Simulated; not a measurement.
# BiNaF6, PBE: a self-consistent calculation at fixed positions

Program: an electronic-structure code (development build), plane waves with its own PAW datasets. The cell is strained, with displaced atoms. It was generated, and needn't be a real material.

## Input

Lengths are in Å, energies in eV and positions fractional. Keys for the starting density, mixing and convergence are left out.

```yaml
crystal:
  lattice:
    - [5.541743, -0.058371, 0.03443]
    - [-2.821422, 4.755245, 0.061018]
    - [0.06552, -3.067218, 5.016379]
  atoms:
    - { symbol: Bi, position: [0.004557, 0.00787, 0.008225] }
    - { symbol: Na, position: [0.485303, 0.006565, 0.498806] }
    - { symbol: F, position: [0.391743, 0.21389, 0.243296] }
    - { symbol: F, position: [0.019812, 0.423259, 0.237637] }
    - { symbol: F, position: [0.812587, 0.835576, 0.240274] }
    - { symbol: F, position: [0.592511, 0.786907, 0.770417] }
    - { symbol: F, position: [0.968532, 0.575142, 0.76815] }
    - { symbol: F, position: [0.188307, 0.153465, 0.760361] }
kpoints:
  mp_grid: { grid: [4, 5, 4], shift: [0.5, 0.0, 0.0] }
magnetization:
  spin_polarized: false
scf:
  occupations: { method: fermi_dirac }
  lower_state_search: "off"
hamiltonian:
  pseudopotentials: { kind: paw }
  xc: pbe
basis:
  ecutwfc: 420
```

## Result

- Free energy: -18733.4385 eV per cell, -2341.6798 eV per atom (its zero depends on the PAW datasets)
- Energy extrapolated to zero smearing: -18733.4385 eV per cell
- Valence electrons: 66
- k-points at the start of the run: 40
- Spin: not polarised

Electrons near each atom are the smooth valence density's integral over a sphere (radii in Å: Bi 1.40, Na 1.40, F 0.96). The spheres may overlap, only waves up to 11 Å⁻¹ are summed, and the values aren't ionic charges.

| Atom | Electrons |
|---|---|
| Bi 1 | 13.20 |
| Na 2 | 8.14 |
| F 3 | 6.69 |
| F 4 | 6.66 |
| F 5 | 6.68 |
| F 6 | 6.64 |
| F 7 | 6.66 |
| F 8 | 6.69 |

Long-wave Fourier components of the smooth valence density, as the integral over the cell of the density times exp(-iG·r), in electrons:

| h k l | d, Å | Re | Im |
|---|---|---|---|
| 0 0 1 | 5.066 | 6.59 | -0.67 |
| 1 -1 0 | 4.606 | 10.4 | -1.31 |
| 1 0 0 | 4.557 | 10.2 | -1.03 |
| 0 1 -1 | 4.469 | 10.0 | 0.65 |
| 0 1 0 | 4.073 | 15.6 | -0.60 |
| 1 -1 1 | 4.063 | 15.5 | 0.60 |
| 1 0 -1 | 3.969 | 15.3 | 1.63 |
| 1 0 1 | 3.004 | 16.8 | -0.06 |
| 1 -1 -1 | 2.993 | 16.0 | 2.06 |
| 0 1 -2 | 2.914 | 16.8 | 0.15 |
| 2 -1 0 | 2.770 | -0.60 | -0.10 |
| 1 -2 1 | 2.763 | 0.10 | 1.77 |
| 1 1 -1 | 2.713 | -0.53 | -0.72 |
| 0 1 1 | 2.596 | -5.95 | 0.32 |

This state isn't known to be the ground state.
